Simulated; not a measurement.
# Ag2Sr6, HSE06: a self-consistent calculation at fixed positions

Program: an electronic-structure code (development build), plane waves with its own PAW datasets. The cell is a known structure type with other elements put in, then strained and with its atoms displaced. It was generated, and needn't be a real material.

## Input

Lengths are in Å, energies in eV and positions fractional. Keys for the starting density, mixing and convergence are left out.

```yaml
crystal:
  lattice:
    - [6.475327, -0.009747, 0.024282]
    - [-0.009747, 6.279972, 0.005448]
    - [0.024282, 0.005448, 6.46068]
  atoms:
    - { symbol: Ag, position: [0.024853, 0.049216, 0.996526] }
    - { symbol: Ag, position: [0.469697, 0.496442, 0.494155] }
    - { symbol: Sr, position: [0.261071, 0.998829, 0.49014] }
    - { symbol: Sr, position: [0.507806, 0.761308, 0.969025] }
    - { symbol: Sr, position: [0.748715, 0.002615, 0.485944] }
    - { symbol: Sr, position: [0.463193, 0.253071, 0.948125] }
    - { symbol: Sr, position: [0.027483, 0.504236, 0.749414] }
    - { symbol: Sr, position: [0.003183, 0.500627, 0.245328] }
kpoints:
  mp_grid: { grid: [2, 2, 2], shift: [0, 0, 0] }
magnetization:
  spin_polarized: false
scf:
  occupations: { method: fermi_dirac }
hamiltonian:
  pseudopotentials: { kind: paw }
  xc: hse06
basis:
  ecutwfc: 420
```

## Result

The hybrid ran on the mesh above. Its free energy and density were then corrected to a 3×3×3 mesh, by adding the change that a PBE run showed between the two meshes.

- Free energy: -36465.3363 eV per cell, -4558.1670 eV per atom (its zero depends on the PAW datasets)
- Valence electrons: 98
- k-points at the start of the run: 8
- Spin: not polarised

Electrons near each atom are the smooth valence density's integral over a sphere (radii in Å: Ag 1.40, Sr 1.40). The spheres may overlap, only waves up to 11 Å⁻¹ are summed, and the values aren't ionic charges.

| Atom | Electrons |
|---|---|
| Ag 1 | 18.03 |
| Ag 2 | 18.03 |
| Sr 3 | 8.10 |
| Sr 4 | 8.09 |
| Sr 5 | 8.07 |
| Sr 6 | 8.12 |
| Sr 7 | 8.11 |
| Sr 8 | 8.08 |

Long-wave Fourier components of the smooth valence density, as its integral over the cell times exp(-iG·r), in electrons:

| h k l | d, Å | Re | Im |
|---|---|---|---|
| 1 0 0 | 6.475 | -0.44 | -9.03 |
| 0 0 1 | 6.460 | -0.31 | 2.71 |
| 0 1 0 | 6.280 | -0.39 | -5.53 |
| 1 0 1 | 4.591 | 20.7 | -3.18 |
| 1 0 -1 | 4.556 | 17.6 | 1.94 |
| 1 -1 0 | 4.515 | 18.7 | 6.35 |
| 0 1 1 | 4.507 | 18.5 | -4.24 |
| 1 1 0 | 4.501 | 13.8 | -2.34 |
| 0 1 -1 | 4.499 | 16.9 | -4.19 |
| 1 -1 1 | 3.708 | 1.76 | 0.45 |
| 1 1 1 | 3.704 | -4.05 | -10.4 |
| 1 -1 -1 | 3.694 | 1.53 | -0.11 |
| 1 1 -1 | 3.682 | -1.55 | -9.13 |
| 2 0 0 | 3.238 | 34.2 | 1.29 |

This state isn't known to be the ground state.
